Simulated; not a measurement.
# F6LiVCs2, a composed functional: a self-consistent calculation at fixed positions

Program: an electronic-structure code (development build), plane waves with its own PAW datasets. The cell is a known structure type with other elements put in, at an estimated volume. It was generated, and needn't be a real material.

## Input

Lengths are in Å, energies in eV and positions fractional. Keys for the starting density, mixing and convergence are left out.

```yaml
crystal:
  lattice:
    - [0.0, 4.282421, 4.282421]
    - [4.282421, 0.0, 4.282421]
    - [4.282421, 4.282421, 0.0]
  atoms:
    - { symbol: F, position: [0.785, 0.215, 0.215] }
    - { symbol: F, position: [0.215, 0.785, 0.215] }
    - { symbol: F, position: [0.215, 0.785, 0.785] }
    - { symbol: F, position: [0.785, 0.215, 0.785] }
    - { symbol: F, position: [0.215, 0.215, 0.785] }
    - { symbol: F, position: [0.785, 0.785, 0.215] }
    - { symbol: Li, position: [0.5, 0.5, 0.5] }
    - { symbol: V, position: [0.0, 0.0, 0.0] }
    - { symbol: Cs, position: [0.25, 0.25, 0.25] }
    - { symbol: Cs, position: [0.75, 0.75, 0.75] }
kpoints:
  mp_grid: { grid: [2, 2, 2], shift: [0, 0, 0] }
magnetization:
  spin_polarized: false
scf:
  occupations: { method: fermi_dirac, width: 0.0246 }
hamiltonian:
  pseudopotentials: { kind: paw }
  xc:
    exchange: pbe
    correlation: pbe
    exx: [{ coeff: 0.365, omega: 0.768 }, { coeff: 0.07 }]
basis:
  ecutwfc: 420
```

## Result

The hybrid ran on the mesh above. Its free energy and density were then corrected to a 4×4×4 mesh, by adding the change that a PBE run showed between the two meshes.

- Free energy: -19327.0318 eV per cell, -1932.7032 eV per atom (its zero depends on the PAW datasets)
- Valence electrons: 76
- k-points at the start of the run: 3
- Spin: not polarised

Electrons near each atom are the smooth valence density's integral over a sphere (radii in Å: F 0.96, Li 1.40, V 1.40, Cs 1.40). The spheres may overlap, only waves up to 11 Å⁻¹ are summed, and the values aren't ionic charges.

| Atom | Electrons |
|---|---|
| F 1 | 6.81 |
| F 2 | 6.81 |
| F 3 | 6.81 |
| F 4 | 6.81 |
| F 5 | 6.81 |
| F 6 | 6.81 |
| Li 7 | 2.25 |
| V 8 | 14.12 |
| Cs 9 | 6.73 |
| Cs 10 | 6.73 |

Long-wave Fourier components of the smooth valence density, as its integral over the cell times exp(-iG·r), in electrons:

| h k l | d, Å | Re | Im |
|---|---|---|---|
| 0 0 1 | 4.945 | 16.9 | 0.00 |
| 0 1 0 | 4.945 | 16.9 | 0.00 |
| 1 0 0 | 4.945 | 16.9 | 0.00 |
| 1 1 1 | 4.945 | 16.9 | 0.00 |
| 0 1 1 | 4.282 | 15.7 | 0.00 |
| 1 0 1 | 4.282 | 15.7 | 0.00 |
| 1 1 0 | 4.282 | 15.7 | 0.00 |
| 0 1 -1 | 3.028 | 7.09 | 0.00 |
| 1 0 -1 | 3.028 | 7.09 | 0.00 |
| 1 1 2 | 3.028 | 7.09 | 0.00 |
| 1 2 1 | 3.028 | 7.09 | 0.00 |
| 1 -1 0 | 3.028 | 7.09 | 0.00 |
| 2 1 1 | 3.028 | 7.09 | 0.00 |
| 0 1 2 | 2.582 | 3.89 | 0.00 |

This state isn't known to be the ground state.
